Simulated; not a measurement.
# PbSe, r2SCAN: a self-consistent calculation at fixed positions

Program: an electronic-structure code (development build), plane waves with its own PAW datasets. The cell matches entry 9011359 of the Crystallography Open Database, at 1.044 times its volume per atom.

## Input

Lengths are in Å, energies in eV and positions fractional. Keys for the starting density, mixing and convergence are left out.

```yaml
crystal:
  lattice:
    - [0.0, 3.09633314, 3.09633314]
    - [3.09633314, 0.0, 3.09633314]
    - [3.09633314, 3.09633314, 0.0]
  atoms:
    - { symbol: Pb, position: [0.0, 0.0, 0.0] }
    - { symbol: Se, position: [0.5, 0.5, 0.5] }
kpoints:
  mp_grid: { grid: [5, 5, 5], shift: [0.0, 0.0, 0.0] }
magnetization:
  spin_polarized: false
scf:
  occupations: { method: fermi_dirac }
  lower_state_search: "off"
hamiltonian:
  pseudopotentials: { kind: paw }
  xc: r2scan
basis:
  ecutwfc: 500
```

## Result

- Free energy: -17400.3395 eV per cell, -8700.1697 eV per atom (its zero depends on the PAW datasets)
- Energy extrapolated to zero smearing: -17400.3394 eV per cell
- Valence electrons: 30
- k-points at the start of the run: 10
- Spin: not polarised

Electrons near each atom are the smooth valence density's integral over a sphere (radii in Å: Pb 1.40, Se 1.40). The spheres may overlap, only waves up to 11 Å⁻¹ are summed, and the values aren't ionic charges.

| Atom | Electrons |
|---|---|
| Pb 1 | 11.84 |
| Se 2 | 15.01 |

Long-wave Fourier components of the smooth valence density, as its integral over the cell times exp(-iG·r), in electrons:

| h k l | d, Å | Re | Im |
|---|---|---|---|
| 1 1 1 | 3.575 | -3.39 | 0.00 |
| 0 0 1 | 3.575 | -3.39 | 0.00 |
| 0 1 0 | 3.575 | -3.39 | 0.00 |
| 1 0 0 | 3.575 | -3.39 | 0.00 |
| 0 1 1 | 3.096 | 18.8 | 0.00 |
| 1 0 1 | 3.096 | 18.8 | 0.00 |
| 1 1 0 | 3.096 | 18.8 | 0.00 |
| 1 2 1 | 2.189 | 13.5 | 0.00 |
| 2 1 1 | 2.189 | 13.5 | 0.00 |
| 0 1 -1 | 2.189 | 13.5 | 0.00 |
| 1 0 -1 | 2.189 | 13.5 | 0.00 |
| 1 1 2 | 2.189 | 13.5 | 0.00 |
| 1 -1 0 | 2.189 | 13.5 | 0.00 |
| 0 2 1 | 1.867 | -3.39 | 0.00 |

This state isn't known to be the ground state.
